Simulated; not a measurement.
# P6Sn2, r2SCANh: a self-consistent calculation at fixed positions

Program: an electronic-structure code (development build), plane waves with its own PAW datasets. The cell is strained, with displaced atoms. It was generated, and needn't be a real material.

## Input

Lengths are in Å, energies in eV and positions fractional. Keys for the starting density, mixing and convergence are left out.

```yaml
crystal:
  lattice:
    - [3.677759, 2.022893, 3.502476]
    - [-3.764657, 2.13281, 3.527151]
    - [0.051742, -4.049061, 3.449992]
  atoms:
    - { symbol: P, position: [0.813059, 0.263498, 0.808588] }
    - { symbol: P, position: [0.798816, 0.78078, 0.287975] }
    - { symbol: P, position: [0.227399, 0.793588, 0.818194] }
    - { symbol: P, position: [0.214716, 0.750511, 0.197871] }
    - { symbol: P, position: [0.740934, 0.200309, 0.214105] }
    - { symbol: P, position: [0.209857, 0.183595, 0.762037] }
    - { symbol: Sn, position: [0.259061, 0.261962, 0.259286] }
    - { symbol: Sn, position: [0.766654, 0.758911, 0.733814] }
kpoints:
  mp_grid: { grid: [2, 2, 2], shift: [0, 0, 0] }
magnetization:
  spin_polarized: false
scf:
  occupations: { method: fermi_dirac, width: 0.0122 }
hamiltonian:
  pseudopotentials: { kind: paw }
  xc: r2scanh
basis:
  ecutwfc: 500
```

## Result

The hybrid ran on the mesh above. Its free energy and density were then corrected to a 4×3×4 mesh, by adding the change that an r2SCAN run showed between the two meshes.

- Free energy: -16630.5401 eV per cell, -2078.8175 eV per atom (its zero depends on the PAW datasets)
- Valence electrons: 58
- k-points at the start of the run: 8
- Spin: not polarised

Electrons near each atom are the smooth valence density's integral over a sphere (radii in Å: P 1.39, Sn 1.40). The spheres may overlap, only waves up to 11 Å⁻¹ are summed, and the values aren't ionic charges.

| Atom | Electrons |
|---|---|
| P 1 | 4.82 |
| P 2 | 4.74 |
| P 3 | 5.01 |
| P 4 | 4.90 |
| P 5 | 4.70 |
| P 6 | 4.84 |
| Sn 7 | 12.25 |
| Sn 8 | 12.36 |

Long-wave Fourier components of the smooth valence density, as its integral over the cell times exp(-iG·r), in electrons:

| h k l | d, Å | Re | Im |
|---|---|---|---|
| 0 1 0 | 5.530 | 3.79 | 0.33 |
| 1 0 0 | 5.396 | 5.01 | -0.22 |
| 0 0 1 | 5.240 | 2.30 | -0.22 |
| 1 0 1 | 4.034 | -13.8 | 0.67 |
| 1 1 0 | 4.022 | -13.8 | 2.42 |
| 0 1 1 | 4.011 | -14.0 | 0.73 |
| 1 -1 0 | 3.720 | 14.4 | -1.16 |
| 0 1 -1 | 3.626 | 14.2 | -2.17 |
| 1 0 -1 | 3.534 | 14.1 | -3.64 |
| 1 1 1 | 3.493 | 9.34 | -0.74 |
| 1 -1 1 | 3.066 | -3.14 | 0.19 |
| 1 -1 -1 | 3.001 | -4.65 | -0.34 |
| 1 1 -1 | 2.955 | 0.11 | -0.63 |
| 0 2 0 | 2.765 | -22.8 | 1.59 |

This state isn't known to be the ground state.
